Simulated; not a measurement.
# Ti2O4, HSE06: a self-consistent calculation at fixed positions

Program: an electronic-structure code (development build), plane waves with its own PAW datasets. The cell is strained, with displaced atoms. It was generated, and needn't be a real material.

## Input

Lengths are in Å, energies in eV and positions fractional. Keys for the starting density, mixing and convergence are left out.

```yaml
crystal:
  lattice:
    - [-1.98111681, 1.94075331, 4.89862873]
    - [1.86786132, -1.95181791, 4.85801027]
    - [1.97751135, 1.94821245, -4.90302665]
  atoms:
    - { symbol: Ti, position: [0.00045819, 0.99723925, 0.9954455], spin: 1.0 }
    - { symbol: Ti, position: [0.74685999, 0.2487574, 0.49776608], spin: 1.0 }
    - { symbol: O, position: [0.17817175, 0.17433566, 0.99755435] }
    - { symbol: O, position: [0.93224365, 0.43352545, 0.50368594] }
    - { symbol: O, position: [0.57053838, 0.07499212, 0.5016247] }
    - { symbol: O, position: [0.82111014, 0.82495836, 0.9995987] }
kpoints:
  mp_grid: { grid: [5, 5, 7], shift: [0, 0, 0] }
magnetization:
  spin_polarized: true
scf:
  occupations: { method: gaussian, width: 0.0462 }
hamiltonian:
  pseudopotentials: { kind: paw }
  xc: hse06
total_charge: -1
basis:
  ecutwfc: 420
```

## Result

- Free energy: -7263.1693 eV per cell, -1210.5282 eV per atom (its zero depends on the PAW datasets)
- Energy extrapolated to zero smearing: -7263.1693 eV per cell
- Valence electrons: 49
- k-points at the start of the run: 88
- Spin: collinear
- Total spin moment of the cell: about 1.0 μB

Electrons near each atom are the smooth valence density's integral over a sphere (radii in Å: Ti 1.40, O 0.95). The spheres may overlap, only waves up to 11 Å⁻¹ are summed, and the values aren't ionic charges. The spin moments are the program's own, from other spheres that don't overlap.

| Atom | Electrons | Spin moment, μB |
|---|---|---|
| Ti 1 | 12.69 | 0.09 |
| Ti 2 | 12.65 | 0.54 |
| O 3 | 5.94 | -0.02 |
| O 4 | 5.92 | -0.01 |
| O 5 | 5.94 | -0.01 |
| O 6 | 5.94 | -0.02 |

Long-wave Fourier components of the smooth valence density, as its integral over the cell times exp(-iG·r), in electrons:

| h k l | d, Å | Re | Im |
|---|---|---|---|
| 1 1 -1 | 4.877 | 0.12 | -0.36 |
| 0 1 -1 | 3.615 | 12.8 | 12.5 |
| 1 0 0 | 3.610 | 12.4 | 12.4 |
| 1 0 -1 | 3.606 | 12.5 | -12.8 |
| 0 1 0 | 3.549 | 12.5 | -12.3 |
| 1 -1 0 | 2.737 | -0.09 | -0.39 |
| 0 0 1 | 2.732 | -0.08 | 0.33 |
| 2 1 -2 | 2.512 | -1.98 | -1.72 |
| 1 2 -2 | 2.497 | -1.51 | 1.45 |
| 2 1 -1 | 2.492 | -1.33 | 1.40 |
| 1 2 -1 | 2.455 | -2.25 | -1.44 |
| 2 2 -2 | 2.439 | 8.50 | 0.07 |
| 2 0 -1 | 2.402 | 2.19 | -0.03 |
| 1 1 -2 | 2.402 | 2.40 | -0.18 |

This state isn't known to be the ground state. A hybrid can settle in a wrong state on a partly filled d or f shell, so these values are doubtful.
